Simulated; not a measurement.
# O6Gd2CuW, LDA: a self-consistent calculation at fixed positions

Program: an electronic-structure code (development build), plane waves with its own PAW datasets. The cell is a known structure type with other elements put in, at an estimated volume. It was generated, and needn't be a real material.

## Input

Lengths are in Å, energies in eV and positions fractional. Keys for the starting density, mixing and convergence are left out.

```yaml
crystal:
  lattice:
    - [0.0, 5.407924, 0.0]
    - [5.407924, 0.0, 0.0]
    - [2.703962, 2.703962, -4.191842]
  atoms:
    - { symbol: O, position: [0.2261, 0.2261, 0.5478] }
    - { symbol: O, position: [0.7739, 0.7739, 0.4522] }
    - { symbol: Gd, position: [0.75, 0.25, 0.5] }
    - { symbol: Gd, position: [0.25, 0.75, 0.5] }
    - { symbol: O, position: [0.2872, 0.207, 0.0] }
    - { symbol: O, position: [0.207, 0.7128, 0.0] }
    - { symbol: O, position: [0.7128, 0.793, 0.0] }
    - { symbol: O, position: [0.793, 0.2872, 0.0] }
    - { symbol: Cu, position: [0.5, 0.5, 0.0] }
    - { symbol: W, position: [0.0, 0.0, 0.0] }
kpoints:
  mp_grid: { grid: [4, 4, 4], shift: [0.0, 0.0, 0.0] }
magnetization:
  spin_polarized: false
scf:
  occupations: { method: fermi_dirac }
  lower_state_search: "off"
hamiltonian:
  pseudopotentials: { kind: paw }
  xc: lda
basis:
  ecutwfc: 420
```

## Result

- Free energy: -38265.7038 eV per cell, -3826.5704 eV per atom (its zero depends on the PAW datasets)
- Energy extrapolated to zero smearing: -38264.7677 eV per cell
- Valence electrons: 105
- k-points at the start of the run: 14
- Spin: not polarised

Electrons near each atom are the smooth valence density's integral over a sphere (radii in Å: O 0.95, Gd 1.40, Cu 1.40, W 1.40). The spheres may overlap, only waves up to 11 Å⁻¹ are summed, and the values aren't ionic charges.

| Atom | Electrons |
|---|---|
| O 1 | 5.71 |
| O 2 | 5.71 |
| Gd 3 | 15.70 |
| Gd 4 | 15.70 |
| O 5 | 5.72 |
| O 6 | 5.72 |
| O 7 | 5.72 |
| O 8 | 5.72 |
| Cu 9 | 19.21 |
| W 10 | 13.78 |

Long-wave Fourier components of the smooth valence density, as its integral over the cell times exp(-iG·r), in electrons:

| h k l | d, Å | Re | Im |
|---|---|---|---|
| 0 1 0 | 4.545 | -4.65 | 0.00 |
| 0 1 1 | 4.545 | -4.65 | 0.00 |
| 1 0 0 | 4.545 | -4.65 | 0.00 |
| 1 0 1 | 4.545 | -4.65 | 0.00 |
| 0 0 1 | 4.192 | 10.5 | 0.00 |
| 1 1 1 | 3.824 | 8.67 | 0.00 |
| 1 -1 0 | 3.824 | 8.67 | 0.00 |
| 1 1 0 | 2.825 | 31.5 | 0.00 |
| 1 1 2 | 2.825 | 31.5 | 0.00 |
| 1 -1 1 | 2.825 | 31.5 | 0.00 |
| 1 -1 -1 | 2.825 | 31.5 | 0.00 |
| 0 2 1 | 2.704 | 33.3 | 0.00 |
| 2 0 1 | 2.704 | 33.3 | 0.00 |
| 0 1 2 | 2.483 | -10.6 | 0.00 |

This state isn't known to be the ground state.
